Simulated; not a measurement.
# InLi2Au, PBE: a self-consistent calculation at fixed positions

Program: an electronic-structure code (development build), plane waves with its own PAW datasets. The cell is a known structure type with other elements put in, at an estimated volume. It was generated, and needn't be a real material.

## Input

Lengths are in Å, energies in eV and positions fractional. Keys for the starting density, mixing and convergence are left out.

```yaml
crystal:
  lattice:
    - [0.0, 3.211973, 3.211973]
    - [3.211973, 0.0, 3.211973]
    - [3.211973, 3.211973, 0.0]
  atoms:
    - { symbol: In, position: [0.0, 0.0, 0.0] }
    - { symbol: Li, position: [0.25, 0.25, 0.25] }
    - { symbol: Li, position: [0.5, 0.5, 0.5] }
    - { symbol: Au, position: [0.75, 0.75, 0.75] }
kpoints:
  mp_grid: { grid: [5, 5, 5], shift: [0.0, 0.0, 0.0] }
magnetization:
  spin_polarized: false
scf:
  occupations: { method: fermi_dirac }
  lower_state_search: "off"
hamiltonian:
  pseudopotentials: { kind: paw }
  xc: pbe
basis:
  ecutwfc: 420
```

## Result

- Free energy: -19158.4294 eV per cell, -4789.6074 eV per atom (its zero depends on the PAW datasets)
- Energy extrapolated to zero smearing: -19158.4009 eV per cell
- Valence electrons: 38
- k-points at the start of the run: 10
- Spin: not polarised

Electrons near each atom are the smooth valence density's integral over a sphere (radii in Å: In 1.40, Li 1.40, Au 1.40). The spheres may overlap, only waves up to 11 Å⁻¹ are summed, and the values aren't ionic charges.

| Atom | Electrons |
|---|---|
| In 1 | 11.60 |
| Li 2 | 2.76 |
| Li 3 | 2.79 |
| Au 4 | 17.91 |

Long-wave Fourier components of the smooth valence density, as its integral over the cell times exp(-iG·r), in electrons:

| h k l | d, Å | Re | Im |
|---|---|---|---|
| 0 0 1 | 3.709 | 6.79 | 11.6 |
| 0 1 0 | 3.709 | 6.79 | 11.6 |
| 1 0 0 | 3.709 | 6.79 | 11.6 |
| 1 1 1 | 3.709 | 6.79 | -11.6 |
| 0 1 1 | 3.212 | -4.38 | 0.00 |
| 1 0 1 | 3.212 | -4.38 | 0.00 |
| 1 1 0 | 3.212 | -4.38 | 0.00 |
| 0 1 -1 | 2.271 | 17.3 | 0.00 |
| 1 0 -1 | 2.271 | 17.3 | 0.00 |
| 1 1 2 | 2.271 | 17.3 | 0.00 |
| 1 -1 0 | 2.271 | 17.3 | 0.00 |
| 1 2 1 | 2.271 | 17.3 | 0.00 |
| 2 1 1 | 2.271 | 17.3 | 0.00 |
| 0 1 2 | 1.937 | 3.04 | -5.15 |

This state isn't known to be the ground state.
